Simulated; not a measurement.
# Rh3La, r2SCAN: a self-consistent calculation at fixed positions

Program: an electronic-structure code (development build), plane waves with its own PAW datasets. The cell is a slab in vacuum. It was generated, and needn't be a real material.

## Input

Lengths are in Å, energies in eV and positions fractional. Keys for the starting density, mixing and convergence are left out.

```yaml
crystal:
  lattice:
    - [5.986634, 0.0, 0.0]
    - [-0.026174, -4.000882, 0.0]
    - [0.0, 0.0, 11.06886]
  atoms:
    - { symbol: Rh, position: [0.379488, 0.48315, 0.112621] }
    - { symbol: Rh, position: [0.201868, 0.987743, 0.160876] }
    - { symbol: Rh, position: [0.953657, 0.393899, 0.047397] }
    - { symbol: La, position: [0.659246, 0.019662, 0.202001] }
kpoints:
  mp_grid: { grid: [3, 5, 1], shift: [0.0, 0.0, 0.0] }
magnetization:
  spin_polarized: false
scf:
  occupations: { method: fermi_dirac, width: 0.1046 }
  lower_state_search: "off"
hamiltonian:
  pseudopotentials: { kind: paw }
  xc: r2scan
basis:
  ecutwfc: 500
```

## Result

- Free energy: -25506.3664 eV per cell, -6376.5916 eV per atom (its zero depends on the PAW datasets)
- Energy extrapolated to zero smearing: -25506.2585 eV per cell
- Valence electrons: 62
- k-points at the start of the run: 8
- Spin: not polarised

Electrons near each atom are the smooth valence density's integral over a sphere (radii in Å: Rh 1.40, La 1.40). The spheres may overlap, only waves up to 11 Å⁻¹ are summed, and the values aren't ionic charges.

| Atom | Electrons |
|---|---|
| Rh 1 | 16.52 |
| Rh 2 | 16.46 |
| Rh 3 | 16.05 |
| La 4 | 8.36 |

Long-wave Fourier components of the smooth valence density, as its integral over the cell times exp(-iG·r), in electrons:

| h k l | d, Å | Re | Im |
|---|---|---|---|
| 0 0 1 | 11.069 | 40.0 | -38.9 |
| 1 0 0 | 5.987 | 3.57 | -13.7 |
| 0 0 2 | 5.534 | 1.46 | -40.7 |
| 1 0 1 | 5.266 | -4.74 | -5.97 |
| 1 0 -1 | 5.266 | 17.3 | -11.9 |
| 1 0 2 | 4.064 | -4.81 | 3.70 |
| 1 0 -2 | 4.064 | 24.8 | 2.30 |
| 0 1 0 | 4.001 | -4.39 | -9.18 |
| 0 1 1 | 3.763 | -13.6 | -12.8 |
| 0 1 -1 | 3.763 | -7.52 | -3.50 |
| 0 0 3 | 3.690 | -15.7 | -18.2 |
| 1 -1 0 | 3.337 | -1.98 | 3.52 |
| 1 1 0 | 3.316 | 3.20 | -7.30 |
| 0 1 2 | 3.242 | -22.5 | -2.36 |

This state isn't known to be the ground state.
